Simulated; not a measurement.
# Tm7Te2Pd2, r2SCAN: a self-consistent calculation at fixed positions

Program: an electronic-structure code (development build), plane waves with its own PAW datasets. The cell is a known structure type with other elements put in, at an estimated volume. It was generated, and needn't be a real material.

## Input

Lengths are in Å, energies in eV and positions fractional. Keys for the starting density, mixing and convergence are left out.

```yaml
crystal:
  lattice:
    - [-1.930454, 7.549648, 4.695941]
    - [3.860907, 0.0, 0.0]
    - [1.930454, 7.549648, -4.695941]
  atoms:
    - { symbol: Tm, position: [0.0008, 0.0008, 0.9992] }
    - { symbol: Te, position: [0.2673, 0.7673, 0.7327] }
    - { symbol: Tm, position: [0.9094, 0.2657, 0.378] }
    - { symbol: Tm, position: [0.622, 0.2657, 0.0906] }
    - { symbol: Pd, position: [0.696, 0.9325, 0.831] }
    - { symbol: Pd, position: [0.169, 0.9325, 0.304] }
    - { symbol: Tm, position: [0.3102, 0.6267, 0.0568] }
    - { symbol: Tm, position: [0.9432, 0.6267, 0.6898] }
    - { symbol: Tm, position: [0.2868, 0.4172, 0.4524] }
    - { symbol: Tm, position: [0.5476, 0.4172, 0.7132] }
    - { symbol: Te, position: [0.6611, 0.6611, 0.3389] }
kpoints:
  mp_grid: { grid: [3, 5, 3], shift: [0.5, 0.0, 0.5] }
magnetization:
  spin_polarized: false
scf:
  occupations: { method: fermi_dirac }
  lower_state_search: standard
hamiltonian:
  pseudopotentials: { kind: paw }
  xc: r2scan
basis:
  ecutwfc: 500
```

## Result

- Free energy: -118424.6871 eV per cell, -10765.8806 eV per atom (its zero depends on the PAW datasets)
- Energy extrapolated to zero smearing: -118423.6372 eV per cell
- Valence electrons: 229
- k-points at the start of the run: 16
- Spin: not polarised

Electrons near each atom are the smooth valence density's integral over a sphere (radii in Å: Tm 1.40, Te 1.40, Pd 1.40). The spheres may overlap, only waves up to 11 Å⁻¹ are summed, and the values aren't ionic charges.

| Atom | Electrons |
|---|---|
| Tm 1 | 20.87 |
| Te 2 | 14.39 |
| Tm 3 | 20.93 |
| Tm 4 | 20.93 |
| Pd 5 | 17.49 |
| Pd 6 | 17.49 |
| Tm 7 | 20.95 |
| Tm 8 | 20.95 |
| Tm 9 | 20.96 |
| Tm 10 | 20.96 |
| Te 11 | 14.39 |

Long-wave Fourier components of the smooth valence density, as its integral over the cell times exp(-iG·r), in electrons:

| h k l | d, Å | Re | Im |
|---|---|---|---|
| 0 0 1 | 7.975 | 4.10 | 1.62 |
| 1 0 0 | 7.975 | 4.10 | -1.62 |
| 1 0 1 | 7.550 | -24.2 | 0.00 |
| 1 0 -1 | 4.696 | 2.21 | 16.0 |
| 1 0 2 | 4.436 | 1.14 | -1.16 |
| 2 0 1 | 4.436 | 1.14 | 1.16 |
| 0 0 2 | 3.987 | -9.04 | 8.36 |
| 2 0 0 | 3.987 | -9.04 | -8.36 |
| 2 0 2 | 3.775 | -4.29 | 0.00 |
| 0 1 1 | 3.741 | 7.83 | 0.00 |
| 1 -1 0 | 3.741 | 7.83 | 0.00 |
| 1 -1 -1 | 3.571 | -20.7 | 3.90 |
| 0 1 0 | 3.571 | -20.7 | 3.90 |
| 0 1 2 | 3.228 | 8.00 | -1.34 |

This state isn't known to be the ground state.
